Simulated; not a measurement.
# Sn4Zr2, a composed functional: a self-consistent calculation at fixed positions

Program: an electronic-structure code (development build), plane waves with its own PAW datasets. The cell is a known structure type with other elements put in, then strained and with its atoms displaced. It was generated, and needn't be a real material.

## Input

Lengths are in Å, energies in eV and positions fractional. Keys for the starting density, mixing and convergence are left out.

```yaml
crystal:
  lattice:
    - [4.102713, 0.013727, 0.010372]
    - [2.024232, -8.157576, 0.032287]
    - [-0.010294, 0.013612, -4.090298]
  atoms:
    - { symbol: Sn, position: [0.74741, 0.501934, 0.733824] }
    - { symbol: Sn, position: [0.241243, 0.495496, 0.242513] }
    - { symbol: Zr, position: [0.15344, 0.780493, 0.740536] }
    - { symbol: Zr, position: [0.893808, 0.194165, 0.254471] }
    - { symbol: Sn, position: [0.449605, 0.109858, 0.768849] }
    - { symbol: Sn, position: [0.573571, 0.876476, 0.255107] }
kpoints:
  mp_grid: { grid: [3, 1, 3], shift: [0, 0, 0] }
magnetization:
  spin_polarized: false
scf:
  occupations: { method: fermi_dirac }
hamiltonian:
  pseudopotentials: { kind: paw }
  xc: { exchange: pbe, correlation: pbe, exx: { coeff: 0.428 } }
basis:
  ecutwfc: 420
```

## Result

The hybrid ran on the mesh above. Its free energy and density were then corrected to a 5×3×5 mesh, by adding the change that a PBE run showed between the two meshes.

- Free energy: -32497.2547 eV per cell, -5416.2091 eV per atom (its zero depends on the PAW datasets)
- Valence electrons: 80
- k-points at the start of the run: 5
- Spin: not polarised

Electrons near each atom are the smooth valence density's integral over a sphere (radii in Å: Sn 1.40, Zr 1.40). The spheres may overlap, only waves up to 11 Å⁻¹ are summed, and the values aren't ionic charges.

| Atom | Electrons |
|---|---|
| Sn 1 | 12.39 |
| Sn 2 | 12.37 |
| Zr 3 | 9.93 |
| Zr 4 | 9.88 |
| Sn 5 | 12.45 |
| Sn 6 | 12.46 |

Long-wave Fourier components of the smooth valence density, as its integral over the cell times exp(-iG·r), in electrons:

| h k l | d, Å | Re | Im |
|---|---|---|---|
| 0 1 0 | 8.164 | -0.90 | 1.08 |
| 0 0 1 | 4.090 | -0.38 | -0.07 |
| 0 2 0 | 4.082 | 9.01 | -1.65 |
| 1 0 0 | 3.985 | -7.69 | -0.23 |
| 1 1 0 | 3.973 | -5.99 | -0.45 |
| 0 1 -1 | 3.667 | 2.46 | -0.61 |
| 0 1 1 | 3.647 | -0.40 | -1.76 |
| 1 -1 0 | 3.287 | -14.1 | 2.44 |
| 1 2 0 | 3.266 | -9.92 | -0.07 |
| 0 2 -1 | 2.899 | -10.5 | -1.59 |
| 0 2 1 | 2.880 | 10.8 | -0.77 |
| 1 0 -1 | 2.859 | 0.88 | 0.75 |
| 1 1 -1 | 2.859 | -6.42 | 0.28 |
| 1 0 1 | 2.850 | -2.76 | -3.51 |

This state isn't known to be the ground state.
